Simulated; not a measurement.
# NiSnHo, r2SCAN: a self-consistent calculation at fixed positions

Program: an electronic-structure code (development build), plane waves with its own PAW datasets. The cell is a known structure type with other elements put in, at an estimated volume. It was generated, and needn't be a real material.

## Input

Lengths are in Å, energies in eV and positions fractional. Keys for the starting density, mixing and convergence are left out.

```yaml
crystal:
  lattice:
    - [0.0, 3.078294, 3.078294]
    - [3.078294, 0.0, 3.078294]
    - [3.078294, 3.078294, 0.0]
  atoms:
    - { symbol: Ni, position: [0.25, 0.25, 0.25] }
    - { symbol: Sn, position: [0.0, 0.0, 0.0] }
    - { symbol: Ho, position: [0.5, 0.5, 0.5] }
kpoints:
  mp_grid: { grid: [5, 5, 5], shift: [0.0, 0.0, 0.0] }
magnetization:
  spin_polarized: false
scf:
  occupations: { method: tetrahedron }
hamiltonian:
  pseudopotentials: { kind: paw }
  xc: r2scan
basis:
  ecutwfc: 500
```

## Result

- Free energy: -23213.0458 eV per cell, -7737.6819 eV per atom (its zero depends on the PAW datasets)
- Valence electrons: 53
- k-points at the start of the run: 63 (the crystal's symmetry wasn't imposed)
- Spin: not polarised

Electrons near each atom are the smooth valence density's integral over a sphere (radii in Å: Ni 1.38, Sn 1.40, Ho 1.40). The spheres may overlap, only waves up to 11 Å⁻¹ are summed, and the values aren't ionic charges.

| Atom | Electrons |
|---|---|
| Ni 1 | 17.99 |
| Sn 2 | 12.47 |
| Ho 3 | 19.09 |

Long-wave Fourier components of the smooth valence density, as the integral over the cell of the density times exp(-iG·r), in electrons:

| h k l | d, Å | Re | Im |
|---|---|---|---|
| 0 0 1 | 3.554 | -5.68 | -14.7 |
| 0 1 0 | 3.554 | -5.68 | -14.7 |
| 1 0 0 | 3.554 | -5.68 | -14.7 |
| 1 1 1 | 3.554 | -5.68 | 14.7 |
| 0 1 1 | 3.078 | 8.28 | 0.00 |
| 1 0 1 | 3.078 | 8.28 | 0.00 |
| 1 1 0 | 3.078 | 8.28 | 0.00 |
| 0 1 -1 | 2.177 | 27.3 | 0.00 |
| 1 0 -1 | 2.177 | 27.3 | 0.00 |
| 1 1 2 | 2.177 | 27.3 | 0.00 |
| 1 2 1 | 2.177 | 27.3 | 0.00 |
| 1 -1 0 | 2.177 | 27.3 | 0.00 |
| 2 1 1 | 2.177 | 27.3 | 0.00 |
| 1 1 -1 | 1.856 | -3.84 | -9.74 |

This state isn't known to be the ground state. Spin polarisation was switched off, and a magnetic state may lie much lower.
